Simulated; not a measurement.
# CdB2Te4, a composed functional: a self-consistent calculation at fixed positions

Program: an electronic-structure code (development build), plane waves with its own PAW datasets. The cell is a known structure type with other elements put in, at an estimated volume. It was generated, and needn't be a real material.

## Input

Lengths are in Å, energies in eV and positions fractional. Keys for the starting density, mixing and convergence are left out.

```yaml
crystal:
  lattice:
    - [0.0, 5.896237, 0.0]
    - [5.896237, 0.0, 0.0]
    - [2.948118, 2.948118, -5.714308]
  atoms:
    - { symbol: Cd, position: [0.0, 0.0, 0.0] }
    - { symbol: B, position: [0.75, 0.25, 0.5] }
    - { symbol: B, position: [0.5, 0.5, 0.0] }
    - { symbol: Te, position: [0.395, 0.405, 0.73] }
    - { symbol: Te, position: [0.595, 0.125, 0.27] }
    - { symbol: Te, position: [0.875, 0.865, 0.73] }
    - { symbol: Te, position: [0.135, 0.605, 0.27] }
kpoints:
  mp_grid: { grid: [2, 2, 2], shift: [0, 0, 0] }
magnetization:
  spin_polarized: false
scf:
  occupations: { method: fermi_dirac }
hamiltonian:
  pseudopotentials: { kind: paw }
  xc:
    exchange: pbe
    correlation: pbe
    exx: [{ coeff: 0.258, omega: 1.115 }, { coeff: 0.035 }]
basis:
  ecutwfc: 420
```

## Result

The hybrid ran on the mesh above. Its free energy and density were then corrected to a 4×4×3 mesh, by adding the change that a PBE run showed between the two meshes.

- Free energy: -36502.9434 eV per cell, -5214.7062 eV per atom (its zero depends on the PAW datasets)
- Valence electrons: 90
- k-points at the start of the run: 4
- Spin: not polarised

Electrons near each atom are the smooth valence density's integral over a sphere (radii in Å: Cd 1.40, B 1.15, Te 1.40). The spheres may overlap, only waves up to 11 Å⁻¹ are summed, and the values aren't ionic charges.

| Atom | Electrons |
|---|---|
| Cd 1 | 18.92 |
| B 2 | 2.29 |
| B 3 | 2.30 |
| Te 4 | 14.08 |
| Te 5 | 14.07 |
| Te 6 | 14.08 |
| Te 7 | 14.07 |

Long-wave Fourier components of the smooth valence density, as its integral over the cell times exp(-iG·r), in electrons:

| h k l | d, Å | Re | Im |
|---|---|---|---|
| 0 0 1 | 5.714 | 10.8 | 0.00 |
| 0 1 1 | 5.240 | 11.7 | 0.97 |
| 1 0 0 | 5.240 | 11.7 | 0.97 |
| 1 0 1 | 5.240 | 11.7 | -0.97 |
| 0 1 0 | 5.240 | 11.7 | -0.97 |
| 1 1 1 | 4.169 | 16.3 | 0.00 |
| 1 -1 0 | 4.169 | 16.3 | 0.00 |
| 1 1 0 | 3.368 | 17.5 | 40.4 |
| 1 1 2 | 3.368 | 17.5 | -40.4 |
| 1 -1 -1 | 3.368 | 17.5 | -40.4 |
| 1 -1 1 | 3.368 | 17.5 | 40.4 |
| 0 1 2 | 3.200 | 15.7 | -1.93 |
| 0 1 -1 | 3.200 | 15.7 | 1.93 |
| 1 0 2 | 3.200 | 15.7 | 1.93 |

This state isn't known to be the ground state.
